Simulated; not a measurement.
# TmS2Co, PBE: a self-consistent calculation at fixed positions

Program: an electronic-structure code (development build), plane waves with its own PAW datasets. The cell is a known structure type with other elements put in, then strained and with its atoms displaced. It was generated, and needn't be a real material.

## Input

Lengths are in Å, energies in eV and positions fractional. Keys for the starting density, mixing and convergence are left out.

```yaml
crystal:
  lattice:
    - [1.729261, 3.11243, 0.095566]
    - [-1.874201, 3.196112, 0.181628]
    - [-1.988864, 1.396326, 6.563266]
  atoms:
    - { symbol: Tm, position: [0.480136, 0.02761, 0.496382] }
    - { symbol: S, position: [0.261353, 0.518598, 0.702181] }
    - { symbol: S, position: [0.773979, 0.478633, 0.305216] }
    - { symbol: Co, position: [0.025361, 0.006073, 0.992693] }
kpoints:
  mp_grid: { grid: [6, 6, 3], shift: [0.5, 0.0, 0.5] }
magnetization:
  spin_polarized: false
scf:
  occupations: { method: fermi_dirac }
  lower_state_search: "off"
hamiltonian:
  pseudopotentials: { kind: paw }
  xc: pbe
basis:
  ecutwfc: 420
```

## Result

- Free energy: -19842.3167 eV per cell, -4960.5792 eV per atom (its zero depends on the PAW datasets)
- Energy extrapolated to zero smearing: -19842.0953 eV per cell
- Valence electrons: 52
- k-points at the start of the run: 54
- Spin: not polarised

Electrons near each atom are the smooth valence density's integral over a sphere (radii in Å: Tm 1.40, S 1.32, Co 1.39). The spheres may overlap, only waves up to 11 Å⁻¹ are summed, and the values aren't ionic charges.

| Atom | Electrons |
|---|---|
| Tm 1 | 21.52 |
| S 2 | 5.52 |
| S 3 | 5.59 |
| Co 4 | 15.86 |

Long-wave Fourier components of the smooth valence density, as its integral over the cell times exp(-iG·r), in electrons:

| h k l | d, Å | Re | Im |
|---|---|---|---|
| 0 0 1 | 6.449 | -8.28 | 0.32 |
| 0 0 2 | 3.225 | 24.7 | 2.19 |
| 0 1 1 | 3.183 | -2.09 | 2.56 |
| 1 1 1 | 3.070 | 23.2 | -1.65 |
| 1 1 0 | 3.059 | -3.01 | -1.79 |
| 1 0 0 | 3.030 | -3.06 | -4.01 |
| 0 1 0 | 2.948 | 22.7 | -3.24 |
| 1 0 -1 | 2.919 | 22.7 | -0.51 |
| 0 1 2 | 2.769 | 30.9 | -1.43 |
| 1 0 1 | 2.595 | 29.3 | 0.29 |
| 1 1 2 | 2.553 | -0.71 | -1.48 |
| 1 1 -1 | 2.534 | 28.5 | -4.03 |
| 1 0 -2 | 2.398 | -0.93 | -3.98 |
| 0 1 -1 | 2.360 | -0.80 | 1.73 |

This state isn't known to be the ground state.
